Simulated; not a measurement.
# NaScTe2, r2SCAN: a self-consistent calculation at fixed positions

Program: an electronic-structure code (development build), plane waves with its own PAW datasets. The cell is strained, with displaced atoms. It was generated, and needn't be a real material.

## Input

Lengths are in Å, energies in eV and positions fractional. Keys for the starting density, mixing and convergence are left out.

```yaml
crystal:
  lattice:
    - [4.284852, -0.024876, 0.034253]
    - [-2.16397, 3.818617, -0.063309]
    - [-2.088663, 1.186281, 7.747546]
  atoms:
    - { symbol: Na, position: [0.960293, 0.9483, 0.039095] }
    - { symbol: Sc, position: [0.483065, 0.426006, 0.512046] }
    - { symbol: Te, position: [0.282998, 0.839462, 0.67724] }
    - { symbol: Te, position: [0.77805, 0.254685, 0.264371] }
kpoints:
  mp_grid: { grid: [5, 5, 3], shift: [0.0, 0.5, 0.0] }
magnetization:
  spin_polarized: false
scf:
  occupations: { method: fermi_dirac }
  lower_state_search: "off"
hamiltonian:
  pseudopotentials: { kind: paw }
  xc: r2scan
basis:
  ecutwfc: 500
```

## Result

- Free energy: -17623.3673 eV per cell, -4405.8418 eV per atom (its zero depends on the PAW datasets)
- Energy extrapolated to zero smearing: -17623.3672 eV per cell
- Valence electrons: 52
- k-points at the start of the run: 38
- Spin: not polarised

Electrons near each atom are the smooth valence density's integral over a sphere (radii in Å: Na 1.40, Sc 1.40, Te 1.40). The spheres may overlap, only waves up to 11 Å⁻¹ are summed, and the values aren't ionic charges.

| Atom | Electrons |
|---|---|
| Na 1 | 8.21 |
| Sc 2 | 9.51 |
| Te 3 | 14.35 |
| Te 4 | 14.21 |

Long-wave Fourier components of the smooth valence density, as its integral over the cell times exp(-iG·r), in electrons:

| h k l | d, Å | Re | Im |
|---|---|---|---|
| 0 0 1 | 7.778 | -9.46 | -2.83 |
| 0 0 2 | 3.889 | -4.53 | -11.6 |
| 0 1 0 | 3.770 | 5.94 | -2.76 |
| 1 -1 -1 | 3.689 | 0.55 | 3.23 |
| 1 0 0 | 3.670 | -0.65 | 1.04 |
| 1 -1 0 | 3.598 | -7.29 | -5.29 |
| 0 1 1 | 3.592 | -8.01 | 5.78 |
| 1 0 -1 | 3.539 | -6.07 | 12.3 |
| 0 1 -1 | 3.223 | 26.5 | -0.82 |
| 1 0 1 | 3.136 | 32.2 | 0.09 |
| 1 -1 -2 | 3.119 | 30.5 | -3.47 |
| 1 -1 1 | 2.961 | 9.62 | 3.18 |
| 0 1 2 | 2.915 | 5.76 | -2.72 |
| 1 0 -2 | 2.904 | 7.23 | -2.32 |

This state isn't known to be the ground state.
